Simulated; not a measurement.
# VO, PBE: a self-consistent calculation at fixed positions

Program: an electronic-structure code (development build), plane waves with its own PAW datasets. The cell is a known structure type with other elements put in, then strained and with its atoms displaced. It was generated, and needn't be a real material.

## Input

Lengths are in Å, energies in eV and positions fractional. Keys for the starting density, mixing and convergence are left out.

```yaml
crystal:
  lattice:
    - [-0.022697, 2.051066, 2.081417]
    - [2.036188, 0.001537, 2.057182]
    - [1.986942, 1.977585, 0.050784]
  atoms:
    - { symbol: V, position: [0.001712, 0.035668, 0.962918] }
    - { symbol: O, position: [0.522318, 0.518581, 0.502891] }
kpoints:
  mp_grid: { grid: [7, 8, 8], shift: [0.5, 0.5, 0.5] }
magnetization:
  spin_polarized: false
scf:
  occupations: { method: fermi_dirac, width: 0.1034 }
  lower_state_search: "off"
hamiltonian:
  pseudopotentials: { kind: paw }
  xc: pbe
basis:
  ecutwfc: 420
```

## Result

- Free energy: -3480.0499 eV per cell, -1740.0250 eV per atom (its zero depends on the PAW datasets)
- Energy extrapolated to zero smearing: -3480.0126 eV per cell
- Valence electrons: 19
- k-points at the start of the run: 224
- Spin: not polarised

Electrons near each atom are the smooth valence density's integral over a sphere (radii in Å: V 1.40, O 0.95). The spheres may overlap, only waves up to 11 Å⁻¹ are summed, and the values aren't ionic charges.

| Atom | Electrons |
|---|---|
| V 1 | 13.28 |
| O 2 | 5.90 |

Long-wave Fourier components of the smooth valence density, as its integral over the cell times exp(-iG·r), in electrons:

| h k l | d, Å | Re | Im |
|---|---|---|---|
| 1 0 0 | 2.386 | 3.32 | 0.45 |
| 1 1 1 | 2.350 | 3.36 | 1.01 |
| 0 1 0 | 2.349 | 3.07 | -1.11 |
| 0 0 1 | 2.273 | 2.92 | 1.62 |
| 1 1 0 | 2.043 | 8.75 | -2.16 |
| 0 1 1 | 2.022 | 8.86 | -0.36 |
| 1 0 1 | 2.012 | 8.64 | 0.80 |
| 2 1 1 | 1.461 | 5.17 | -0.76 |
| 1 -1 0 | 1.452 | 5.17 | 0.70 |
| 1 2 1 | 1.447 | 4.99 | -1.44 |
| 1 0 -1 | 1.427 | 4.94 | -1.02 |
| 0 1 -1 | 1.407 | 4.54 | -1.60 |
| 1 1 2 | 1.401 | 4.68 | 0.28 |
| 2 2 1 | 1.242 | 1.44 | 0.00 |

This state isn't known to be the ground state.
